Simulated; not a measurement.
# S4Nb2Sn2, r2SCAN: a self-consistent calculation at fixed positions

Program: an electronic-structure code (development build), plane waves with its own PAW datasets. The cell matches entry 1524323 of the Crystallography Open Database, at 1.021 times its volume per atom.

## Input

Lengths are in Å, energies in eV and positions fractional. Keys for the starting density, mixing and convergence are left out.

```yaml
crystal:
  lattice:
    - [3.34679251, 0.0, 0.0]
    - [-1.67339626, 2.89840891, 0.0]
    - [0.0, 0.0, 17.48910529]
  atoms:
    - { symbol: S, position: [0.0, 0.0, 0.16] }
    - { symbol: S, position: [0.0, 0.0, 0.66] }
    - { symbol: S, position: [0.0, 0.0, 0.34] }
    - { symbol: S, position: [0.0, 0.0, 0.84] }
    - { symbol: Nb, position: [0.3333, 0.6667, 0.25] }
    - { symbol: Nb, position: [0.6666, 0.3333, 0.75] }
    - { symbol: Sn, position: [0.0, 0.0, 0.0] }
    - { symbol: Sn, position: [0.0, 0.0, 0.5] }
kpoints:
  mp_grid: { grid: [6, 6, 1], shift: [0.0, 0.0, 0.5] }
magnetization:
  spin_polarized: false
scf:
  occupations: { method: fermi_dirac }
  lower_state_search: "off"
hamiltonian:
  pseudopotentials: { kind: paw }
  xc: r2scan
basis:
  ecutwfc: 500
```

## Result

- Free energy: -24835.8084 eV per cell, -3104.4760 eV per atom (its zero depends on the PAW datasets)
- Energy extrapolated to zero smearing: -24835.7612 eV per cell
- Valence electrons: 78
- k-points at the start of the run: 13
- Spin: not polarised

Electrons near each atom are the smooth valence density's integral over a sphere (radii in Å: S 1.32, Nb 1.40, Sn 1.40). The spheres may overlap, only waves up to 11 Å⁻¹ are summed, and the values aren't ionic charges.

| Atom | Electrons |
|---|---|
| S 1 | 5.50 |
| S 2 | 5.50 |
| S 3 | 5.50 |
| S 4 | 5.50 |
| Nb 5 | 11.43 |
| Nb 6 | 11.43 |
| Sn 7 | 12.06 |
| Sn 8 | 12.06 |

Long-wave Fourier components of the smooth valence density, as its integral over the cell times exp(-iG·r), in electrons:

| h k l | d, Å | Re | Im |
|---|---|---|---|
| 0 0 2 | 8.745 | -7.26 | 0.00 |
| 0 0 4 | 4.372 | 29.0 | 0.00 |
| 0 0 6 | 2.915 | 12.8 | 0.00 |
| 0 1 0 | 2.898 | 19.0 | 0.00 |
| 1 0 0 | 2.898 | 19.0 | 0.00 |
| 1 -1 0 | 2.898 | 19.0 | 0.00 |
| 0 1 1 | 2.859 | 11.1 | 0.00 |
| 0 1 -1 | 2.859 | -11.1 | 0.00 |
| 1 -1 1 | 2.859 | 11.0 | 0.00 |
| 1 -1 -1 | 2.859 | -11.0 | 0.00 |
| 1 0 1 | 2.859 | -11.0 | 0.00 |
| 1 0 -1 | 2.859 | 11.0 | 0.00 |
| 0 1 2 | 2.751 | 17.2 | 0.00 |
| 0 1 -2 | 2.751 | 17.2 | 0.00 |

This state isn't known to be the ground state.
